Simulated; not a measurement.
# Sm4V4N8, PBE: a self-consistent calculation at fixed positions

Program: an electronic-structure code (development build), plane waves with its own PAW datasets. The cell is a known structure type with other elements put in, then strained and with its atoms displaced. It was generated, and needn't be a real material.

## Input

Lengths are in Å, energies in eV and positions fractional. Keys for the starting density, mixing and convergence are left out.

```yaml
crystal:
  lattice:
    - [5.584349, -0.013506, -0.009705]
    - [-0.007892, 3.1644, -0.01785]
    - [-0.018992, -0.059782, 11.091142]
  atoms:
    - { symbol: Sm, position: [0.094718, 0.245892, 0.144659] }
    - { symbol: Sm, position: [0.426623, 0.757313, 0.649301] }
    - { symbol: Sm, position: [0.605427, 0.228435, 0.355523] }
    - { symbol: Sm, position: [0.939586, 0.766446, 0.851585] }
    - { symbol: V, position: [0.435962, 0.258465, 0.892418] }
    - { symbol: V, position: [0.068933, 0.713918, 0.396082] }
    - { symbol: V, position: [0.916614, 0.233307, 0.604429] }
    - { symbol: V, position: [0.594829, 0.682746, 0.103809] }
    - { symbol: "N", position: [0.747037, 0.274006, 0.004929] }
    - { symbol: "N", position: [0.732083, 0.746886, 0.506279] }
    - { symbol: "N", position: [0.264532, 0.250774, 0.4881] }
    - { symbol: "N", position: [0.240634, 0.757686, 0.008051] }
    - { symbol: "N", position: [0.156791, 0.258117, 0.764052] }
    - { symbol: "N", position: [0.326158, 0.754874, 0.266853] }
    - { symbol: "N", position: [0.634182, 0.201476, 0.743215] }
    - { symbol: "N", position: [0.874624, 0.756764, 0.250992] }
kpoints:
  mp_grid: { grid: [3, 6, 2], shift: [0.5, 0.5, 0.0] }
magnetization:
  spin_polarized: false
scf:
  occupations: { method: fermi_dirac }
  lower_state_search: "off"
hamiltonian:
  pseudopotentials: { kind: paw }
  xc: pbe
basis:
  ecutwfc: 420
```

## Result

- Free energy: -47700.0592 eV per cell, -2981.2537 eV per atom (its zero depends on the PAW datasets)
- Energy extrapolated to zero smearing: -47698.8985 eV per cell
- Valence electrons: 156
- k-points at the start of the run: 18
- Spin: not polarised

Electrons near each atom are the smooth valence density's integral over a sphere (radii in Å: Sm 1.40, V 1.40, N 1.02). The spheres may overlap, only waves up to 11 Å⁻¹ are summed, and the values aren't ionic charges.

| Atom | Electrons |
|---|---|
| Sm 1 | 14.06 |
| Sm 2 | 14.11 |
| Sm 3 | 13.99 |
| Sm 4 | 14.04 |
| V 5 | 12.42 |
| V 6 | 12.61 |
| V 7 | 12.23 |
| V 8 | 12.39 |
| N 9 | 4.86 |
| N 10 | 4.83 |
| N 11 | 4.75 |
| N 12 | 4.79 |
| N 13 | 4.92 |
| N 14 | 4.82 |
| N 15 | 4.95 |
| N 16 | 4.92 |

Long-wave Fourier components of the smooth valence density, as its integral over the cell times exp(-iG·r), in electrons:

| h k l | d, Å | Re | Im |
|---|---|---|---|
| 0 0 1 | 11.091 | -0.41 | 0.19 |
| 1 0 0 | 5.584 | 1.09 | 1.29 |
| 0 0 2 | 5.545 | -2.87 | 1.15 |
| 1 0 -1 | 4.995 | -3.15 | 0.51 |
| 1 0 1 | 4.981 | -2.00 | -4.95 |
| 1 0 -2 | 3.942 | -0.10 | 0.43 |
| 1 0 2 | 3.928 | -1.74 | 3.46 |
| 0 0 3 | 3.697 | 0.38 | -3.27 |
| 0 1 0 | 3.164 | -1.49 | -0.65 |
| 1 0 -3 | 3.087 | -16.6 | 2.23 |
| 1 0 3 | 3.078 | -17.7 | 3.51 |
| 0 1 -1 | 3.052 | -8.17 | -4.97 |
| 0 1 1 | 3.034 | 2.33 | 3.17 |
| 2 0 0 | 2.792 | 16.8 | -5.08 |

This state isn't known to be the ground state.
